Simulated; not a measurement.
# HoAg, r2SCAN +U: a self-consistent calculation at fixed positions

Program: an electronic-structure code (development build), plane waves with its own PAW datasets. The cell is strained, with displaced atoms. It was generated, and needn't be a real material.

## Input

Lengths are in Å, energies in eV and positions fractional. Keys for the starting density, mixing and convergence are left out.

```yaml
crystal:
  lattice:
    - [3.645323, 0.02242, 0.016383]
    - [0.02242, 3.59535, -0.016372]
    - [0.016383, -0.016372, 3.703668]
  symmetry: { detect: false, time_reversal: true }
  atoms:
    - { symbol: Ho, position: [0.494149, 0.467888, 0.469013] }
    - { symbol: Ag, position: [0.002498, 0.027347, 0.012316] }
kpoints:
  mp_grid: { grid: [5, 5, 5], shift: [0.0, 0.0, 0.0] }
magnetization:
  spin_polarized: false
scf:
  occupations: { method: fermi_dirac }
hamiltonian:
  pseudopotentials: { kind: paw }
  xc: r2scan
  hubbard:
    projectors: all-electron-ortho-atomic
    sites: [{ species: Ho, l: f, u_eff: 5.86 }]
basis:
  ecutwfc: 500
```

## Result

- Free energy: -18930.9154 eV per cell, -9465.4577 eV per atom (its zero depends on the PAW datasets)
- Energy extrapolated to zero smearing: -18930.8571 eV per cell
- Valence electrons: 40
- k-points at the start of the run: 63
- Spin: not polarised

Electrons near each atom are the smooth valence density's integral over a sphere (radii in Å: Ho 1.40, Ag 1.40). The spheres may overlap, only waves up to 11 Å⁻¹ are summed, and the values aren't ionic charges.

| Atom | Electrons |
|---|---|
| Ho 1 | 18.78 |
| Ag 2 | 18.16 |

Eigenvalues of the Hubbard occupation matrices (for one spin):

- Ho 1 4f: 0.01 0.16 1.00 1.00 1.00 1.00 1.00

Long-wave Fourier components of the smooth valence density, as the integral over the cell of the density times exp(-iG·r), in electrons:

| h k l | d, Å | Re | Im |
|---|---|---|---|
| 0 0 1 | 3.703 | -0.56 | -4.08 |
| 1 0 0 | 3.645 | -0.78 | -0.78 |
| 0 1 0 | 3.595 | -0.68 | -5.46 |
| 1 0 1 | 2.610 | 23.0 | 1.73 |
| 0 1 -1 | 2.591 | 23.2 | -0.97 |
| 1 0 -1 | 2.586 | 23.0 | -1.20 |
| 1 1 0 | 2.576 | 22.6 | 0.76 |
| 0 1 1 | 2.568 | 21.8 | 1.88 |
| 1 -1 0 | 2.544 | 22.6 | -0.24 |
| 1 1 -1 | 2.115 | -1.20 | -1.42 |
| 1 1 1 | 2.114 | -0.54 | -6.54 |
| 1 -1 1 | 2.109 | -1.18 | 0.40 |
| 1 -1 -1 | 2.084 | -0.76 | 5.50 |
| 0 0 2 | 1.852 | 15.2 | 2.05 |

This state isn't known to be the ground state. Spin polarisation was switched off, and a magnetic state may lie much lower.
